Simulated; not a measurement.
# RuO3La, r2SCAN +U with spin-orbit coupling: a self-consistent calculation at fixed positions

Program: an electronic-structure code (development build), plane waves with its own PAW datasets. The cell is a known structure type with other elements put in, at an estimated volume. It was generated, and needn't be a real material.

## Input

Lengths are in Å, energies in eV and positions fractional. Keys for the starting density, mixing and convergence are left out.

```yaml
crystal:
  lattice:
    - [4.08346383, 0.0, 0.0]
    - [0.0, 4.08346383, 0.0]
    - [0.0, 0.0, 4.08346383]
  atoms:
    - { symbol: Ru, position: [0.0, 0.0, 0.0] }
    - { symbol: O, position: [0.5, 0.0, 0.0] }
    - { symbol: O, position: [0.0, 0.5, 0.0] }
    - { symbol: O, position: [0.0, 0.0, 0.5] }
    - { symbol: La, position: [0.5, 0.5, 0.5] }
kpoints:
  mp_grid: { grid: [5, 5, 5], shift: [0.0, 0.0, 0.0] }
magnetization:
  noncollinear: true
  spin_orbit: true
scf:
  occupations: { method: fermi_dirac }
hamiltonian:
  pseudopotentials: { kind: paw_fr }
  xc: r2scan
  hubbard:
    projectors: all-electron-ortho-atomic
    sites: [{ species: Ru, l: d, u: 3.84, j: 0.56 }]
basis:
  ecutwfc: 500
```

## Result

- Free energy: -13841.0856 eV per cell, -2768.2171 eV per atom (its zero depends on the PAW datasets)
- Energy extrapolated to zero smearing: -13841.0380 eV per cell
- Valence electrons: 45
- k-points at the start of the run: 10
- Spin: spinor wavefunctions, with every site's spin moment under 0.01 μB

Electrons near each atom are the smooth valence density's integral over a sphere (radii in Å: Ru 1.40, O 0.95, La 1.40). The spheres may overlap, only waves up to 11 Å⁻¹ are summed, and the values aren't ionic charges.

| Atom | Electrons |
|---|---|
| Ru 1 | 15.49 |
| O 2 | 5.70 |
| O 3 | 5.70 |
| O 4 | 5.70 |
| La 5 | 7.95 |

Eigenvalues of the Hubbard occupation matrices (spin and orbital together):

- Ru 1 4d: 0.31 0.31 0.31 0.31 0.73 0.73 0.95 0.95 0.95 0.95

Long-wave Fourier components of the smooth valence density, as the integral over the cell of the density times exp(-iG·r), in electrons:

| h k l | d, Å | Re | Im |
|---|---|---|---|
| 0 0 1 | 4.083 | 11.1 | 0.00 |
| 0 1 0 | 4.083 | 11.1 | 0.00 |
| 1 0 0 | 4.083 | 11.1 | 0.00 |
| 0 1 1 | 2.887 | 8.50 | 0.00 |
| 0 1 -1 | 2.887 | 8.50 | 0.00 |
| 1 0 1 | 2.887 | 8.50 | 0.00 |
| 1 0 -1 | 2.887 | 8.50 | 0.00 |
| 1 1 0 | 2.887 | 8.50 | 0.00 |
| 1 -1 0 | 2.887 | 8.50 | 0.00 |
| 1 1 1 | 2.358 | -6.09 | 0.00 |
| 1 1 -1 | 2.358 | -6.09 | 0.00 |
| 1 -1 1 | 2.358 | -6.09 | 0.00 |
| 1 -1 -1 | 2.358 | -6.09 | 0.00 |
| 0 0 2 | 2.042 | 16.7 | 0.00 |

A later search on this cell and these settings reached a state 77 meV per atom lower, so the state above isn't the ground state.
